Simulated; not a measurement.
# P8Ba6, PBE: a self-consistent calculation at fixed positions

Program: an electronic-structure code (development build), plane waves with its own PAW datasets. The cell is strained, with displaced atoms. It was generated, and needn't be a real material.

## Input

Lengths are in Å, energies in eV and positions fractional. Keys for the starting density, mixing and convergence are left out.

```yaml
crystal:
  lattice:
    - [-7.618095, -0.225412, 3.168873]
    - [-0.097635, -0.096781, 6.101977]
    - [0.168553, 8.675746, 2.907501]
  atoms:
    - { symbol: P, position: [0.319064, 0.447701, 0.848415] }
    - { symbol: P, position: [0.704731, 0.601586, 0.170525] }
    - { symbol: P, position: [0.187431, 0.000267, 0.329355] }
    - { symbol: P, position: [0.815294, 0.585243, 0.628305] }
    - { symbol: P, position: [0.834267, 0.830918, 0.014452] }
    - { symbol: P, position: [0.173592, 0.666208, 0.98722] }
    - { symbol: P, position: [0.645525, 0.955101, 0.491698] }
    - { symbol: P, position: [0.351783, 0.07318, 0.47404] }
    - { symbol: Ba, position: [0.496089, 0.154726, 0.15546] }
    - { symbol: Ba, position: [0.520575, 0.822893, 0.835195] }
    - { symbol: Ba, position: [0.007859, 0.936013, 0.661204] }
    - { symbol: Ba, position: [0.012907, 0.586151, 0.343207] }
    - { symbol: Ba, position: [0.997638, 0.25891, 0.021417] }
    - { symbol: Ba, position: [0.516297, 0.506545, 0.494932] }
kpoints:
  mp_grid: { grid: [3, 4, 2], shift: [0.0, 0.5, 0.0] }
magnetization:
  spin_polarized: false
scf:
  occupations: { method: fermi_dirac }
  lower_state_search: "off"
hamiltonian:
  pseudopotentials: { kind: paw }
  xc: pbe
basis:
  ecutwfc: 420
```

## Result

- Free energy: -41755.3600 eV per cell, -2982.5257 eV per atom (its zero depends on the PAW datasets)
- Energy extrapolated to zero smearing: -41755.3408 eV per cell
- Valence electrons: 100
- k-points at the start of the run: 12
- Spin: not polarised

Electrons near each atom are the smooth valence density's integral over a sphere (radii in Å: P 1.39, Ba 1.40). The spheres may overlap, only waves up to 11 Å⁻¹ are summed, and the values aren't ionic charges.

| Atom | Electrons |
|---|---|
| P 1 | 4.70 |
| P 2 | 4.62 |
| P 3 | 4.60 |
| P 4 | 4.67 |
| P 5 | 4.59 |
| P 6 | 4.68 |
| P 7 | 4.79 |
| P 8 | 4.75 |
| Ba 9 | 7.48 |
| Ba 10 | 7.41 |
| Ba 11 | 7.41 |
| Ba 12 | 7.45 |
| Ba 13 | 7.42 |
| Ba 14 | 7.42 |

Long-wave Fourier components of the smooth valence density, as its integral over the cell times exp(-iG·r), in electrons:

| h k l | d, Å | Re | Im |
|---|---|---|---|
| 0 0 1 | 8.713 | -0.64 | -3.11 |
| 1 0 0 | 7.560 | -0.60 | 0.78 |
| 1 0 -1 | 5.849 | 4.34 | 0.07 |
| 1 0 1 | 5.580 | 3.39 | -1.73 |
| 1 1 0 | 5.508 | -9.45 | -0.23 |
| 1 1 1 | 5.356 | -2.04 | 9.44 |
| 0 1 0 | 5.345 | 0.78 | 9.00 |
| 0 1 1 | 5.311 | -8.69 | -1.45 |
| 0 0 2 | 4.357 | 9.15 | -0.28 |
| 1 1 -1 | 4.174 | -4.78 | -6.68 |
| 0 1 -1 | 4.053 | 6.97 | -5.49 |
| 0 1 2 | 4.008 | -8.15 | -8.11 |
| 1 1 2 | 3.981 | 3.31 | -3.57 |
| 2 1 0 | 3.895 | 6.72 | -6.07 |

This state isn't known to be the ground state.
